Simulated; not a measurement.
# V2Cl8Dy2, r2SCAN: a self-consistent calculation at fixed positions

Program: an electronic-structure code (development build), plane waves with its own PAW datasets. The cell is a known structure type with other elements put in, at an estimated volume. It was generated, and needn't be a real material.

## Input

Lengths are in Å, energies in eV and positions fractional. Keys for the starting density, mixing and convergence are left out.

```yaml
crystal:
  lattice:
    - [-4.576788, 4.576788, 4.02011]
    - [4.576788, -4.576788, 4.02011]
    - [4.576788, 4.576788, -4.02011]
  atoms:
    - { symbol: V, position: [0.625, 0.375, 0.25] }
    - { symbol: V, position: [0.375, 0.625, 0.75] }
    - { symbol: Cl, position: [0.6349, 0.2066, 0.4283] }
    - { symbol: Cl, position: [0.2066, 0.2783, 0.5717] }
    - { symbol: Cl, position: [0.2783, 0.2066, 0.0717] }
    - { symbol: Cl, position: [0.2066, 0.6349, 0.9283] }
    - { symbol: Cl, position: [0.3651, 0.7934, 0.5717] }
    - { symbol: Cl, position: [0.7934, 0.3651, 0.0717] }
    - { symbol: Cl, position: [0.7217, 0.7934, 0.9283] }
    - { symbol: Cl, position: [0.7934, 0.7217, 0.4283] }
    - { symbol: Dy, position: [0.875, 0.125, 0.75] }
    - { symbol: Dy, position: [0.125, 0.875, 0.25] }
kpoints:
  mp_grid: { grid: [3, 3, 3], shift: [0.5, 0.5, 0.5] }
magnetization:
  spin_polarized: false
scf:
  occupations: { method: fermi_dirac }
  lower_state_search: standard
hamiltonian:
  pseudopotentials: { kind: paw }
  xc: r2scan
basis:
  ecutwfc: 500
```

## Result

- Free energy: -35746.5663 eV per cell, -2978.8805 eV per atom (its zero depends on the PAW datasets)
- Energy extrapolated to zero smearing: -35746.0492 eV per cell
- Valence electrons: 122
- k-points at the start of the run: 14 (the crystal's symmetry wasn't imposed)
- Spin: not polarised

Electrons near each atom are the smooth valence density's integral over a sphere (radii in Å: V 1.40, Cl 1.28, Dy 1.40). The spheres may overlap, only waves up to 11 Å⁻¹ are summed, and the values aren't ionic charges.

| Atom | Electrons |
|---|---|
| V 1 | 13.05 |
| V 2 | 13.05 |
| Cl 3 | 6.37 |
| Cl 4 | 6.37 |
| Cl 5 | 6.37 |
| Cl 6 | 6.37 |
| Cl 7 | 6.37 |
| Cl 8 | 6.37 |
| Cl 9 | 6.37 |
| Cl 10 | 6.37 |
| Dy 11 | 17.74 |
| Dy 12 | 17.74 |

Long-wave Fourier components of the smooth valence density, as its integral over the cell times exp(-iG·r), in electrons:

| h k l | d, Å | Re | Im |
|---|---|---|---|
| 0 1 0 | 6.041 | 4.69 | 0.00 |
| 0 1 -1 | 6.041 | -4.69 | 0.00 |
| 1 0 0 | 6.041 | 4.69 | 0.00 |
| 1 0 -1 | 6.041 | 4.69 | 0.00 |
| 1 -1 1 | 4.577 | -60.2 | 0.00 |
| 1 -1 -1 | 4.577 | 60.2 | 0.00 |
| 2 -1 0 | 3.648 | 3.53 | 0.00 |
| 0 1 1 | 3.648 | -3.54 | 0.00 |
| 0 1 -2 | 3.648 | 3.53 | 0.00 |
| 1 0 1 | 3.648 | 3.53 | 0.00 |
| 1 0 -2 | 3.648 | 3.53 | 0.00 |
| 1 -2 0 | 3.648 | 3.53 | 0.00 |
| 1 -2 1 | 3.648 | 3.53 | 0.00 |
| 2 -1 -1 | 3.648 | -3.54 | 0.00 |

This state isn't known to be the ground state.
